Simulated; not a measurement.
# Sn2Se2, PBE: a self-consistent calculation at fixed positions

Program: an electronic-structure code (development build), plane waves with its own PAW datasets. The cell is strained, with displaced atoms. It was generated, and needn't be a real material.

## Input

Lengths are in Å, energies in eV and positions fractional. Keys for the starting density, mixing and convergence are left out.

```yaml
crystal:
  lattice:
    - [-2.949501, 6.04128, 3.016407]
    - [3.110169, 0.019562, 3.137951]
    - [3.077132, 3.058156, 0.052599]
  atoms:
    - { symbol: Sn, position: [0.999723, 0.99412, 0.979628] }
    - { symbol: Sn, position: [0.52298, 0.487467, 0.011114] }
    - { symbol: Se, position: [0.25844, 0.719546, 0.525409] }
    - { symbol: Se, position: [0.749639, 0.250655, 0.508773] }
kpoints:
  mp_grid: { grid: [3, 5, 5], shift: [0.0, 0.5, 0.5] }
magnetization:
  spin_polarized: false
scf:
  occupations: { method: fermi_dirac }
  lower_state_search: "off"
hamiltonian:
  pseudopotentials: { kind: paw }
  xc: pbe
basis:
  ecutwfc: 420
```

## Result

- Free energy: -22988.2040 eV per cell, -5747.0510 eV per atom (its zero depends on the PAW datasets)
- Energy extrapolated to zero smearing: -22988.2009 eV per cell
- Valence electrons: 60
- k-points at the start of the run: 38
- Spin: not polarised

Electrons near each atom are the smooth valence density's integral over a sphere (radii in Å: Sn 1.40, Se 1.40). The spheres may overlap, only waves up to 11 Å⁻¹ are summed, and the values aren't ionic charges.

| Atom | Electrons |
|---|---|
| Sn 1 | 11.98 |
| Sn 2 | 11.99 |
| Se 3 | 14.89 |
| Se 4 | 14.96 |

Long-wave Fourier components of the smooth valence density, as its integral over the cell times exp(-iG·r), in electrons:

| h k l | d, Å | Re | Im |
|---|---|---|---|
| 1 0 0 | 6.928 | -0.69 | 1.77 |
| 0 1 0 | 3.742 | -2.38 | -0.61 |
| 0 1 1 | 3.734 | 0.99 | 1.44 |
| 1 0 1 | 3.673 | 2.07 | 2.91 |
| 1 1 1 | 3.587 | -5.86 | 1.23 |
| 1 -1 0 | 3.556 | -5.52 | 0.48 |
| 0 0 1 | 3.507 | -5.56 | 3.07 |
| 2 0 0 | 3.464 | -5.94 | -1.33 |
| 1 1 0 | 3.080 | 38.6 | 1.30 |
| 1 -1 -1 | 3.052 | 38.2 | -2.81 |
| 2 0 1 | 3.034 | 37.3 | -5.24 |
| 2 1 1 | 2.824 | 0.39 | 3.40 |
| 2 -1 0 | 2.791 | 3.62 | 2.03 |
| 1 0 -1 | 2.772 | -0.55 | -0.43 |

This state isn't known to be the ground state.
